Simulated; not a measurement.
# Co5Yb, a composed functional +U: a self-consistent calculation at fixed positions

Program: an electronic-structure code (development build), plane waves with its own PAW datasets. The cell is a known structure type with other elements put in, then strained and with its atoms displaced. It was generated, and needn't be a real material.

## Input

Lengths are in Å, energies in eV and positions fractional. Keys for the starting density, mixing and convergence are left out.

```yaml
crystal:
  lattice:
    - [4.798987, 0.011018, -0.008539]
    - [-2.389951, 4.206661, 0.022434]
    - [-0.006874, 0.016882, 3.898399]
  atoms:
    - { symbol: Co, position: [0.371488, 0.663118, 0.000634] }
    - { symbol: Co, position: [0.706518, 0.336441, 0.000942] }
    - { symbol: Co, position: [0.535556, 0.015269, 0.499148] }
    - { symbol: Co, position: [0.542143, 0.532821, 0.522498] }
    - { symbol: Co, position: [0.997199, 0.489145, 0.463178] }
    - { symbol: Yb, position: [0.985952, 0.971349, 0.997115] }
kpoints:
  mp_grid: { grid: [4, 4, 5], shift: [0.0, 0.5, 0.5] }
magnetization:
  spin_polarized: false
scf:
  occupations: { method: methfessel_paxton, width: 0.1026 }
hamiltonian:
  pseudopotentials: { kind: paw }
  xc: { exchange: r2scan, correlation: pbesol }
  hubbard: { projectors: atomic, sites: [{ species: Co, l: d, u_eff: 2.96 }] }
basis:
  ecutwfc: 500
```

## Result

- Free energy: -39482.8767 eV per cell, -6580.4794 eV per atom (its zero depends on the PAW datasets)
- Energy extrapolated to zero smearing: -39482.8794 eV per cell
- Valence electrons: 109
- k-points at the start of the run: 40
- Spin: not polarised

Electrons near each atom are the smooth valence density's integral over a sphere (radii in Å: Co 1.39, Yb 1.40). The spheres may overlap, only waves up to 11 Å⁻¹ are summed, and the values aren't ionic charges.

| Atom | Electrons |
|---|---|
| Co 1 | 17.04 |
| Co 2 | 17.14 |
| Co 3 | 17.07 |
| Co 4 | 17.12 |
| Co 5 | 17.17 |
| Yb 6 | 22.21 |

Eigenvalues of the Hubbard occupation matrices (for one spin):

- Co 1 3d: 0.68 0.70 0.91 0.93 0.93
- Co 2 3d: 0.67 0.71 0.91 0.92 0.93
- Co 3 3d: 0.70 0.78 0.79 0.92 0.94
- Co 4 3d: 0.70 0.78 0.81 0.91 0.94
- Co 5 3d: 0.69 0.77 0.82 0.91 0.94

Long-wave Fourier components of the smooth valence density, as the integral over the cell of the density times exp(-iG·r), in electrons:

| h k l | d, Å | Re | Im |
|---|---|---|---|
| 0 1 0 | 4.212 | -10.2 | 4.05 |
| 1 0 0 | 4.178 | -8.32 | 12.5 |
| 1 -1 0 | 4.162 | -8.80 | 3.40 |
| 0 0 1 | 3.898 | 5.17 | -1.13 |
| 0 1 1 | 2.873 | 14.0 | 3.76 |
| 1 -1 -1 | 2.856 | 16.0 | -4.97 |
| 1 0 1 | 2.852 | 15.4 | -5.89 |
| 0 1 -1 | 2.849 | 15.1 | 0.95 |
| 1 0 -1 | 2.849 | 16.2 | 2.31 |
| 1 -1 1 | 2.835 | 16.4 | 4.99 |
| 1 1 0 | 2.429 | 23.4 | -4.16 |
| 1 -2 0 | 2.419 | 24.0 | -11.9 |
| 2 -1 0 | 2.400 | 22.2 | -10.4 |
| 0 2 0 | 2.106 | 31.3 | -0.21 |

This state isn't known to be the ground state. Spin polarisation was switched off, and a magnetic state may lie much lower.
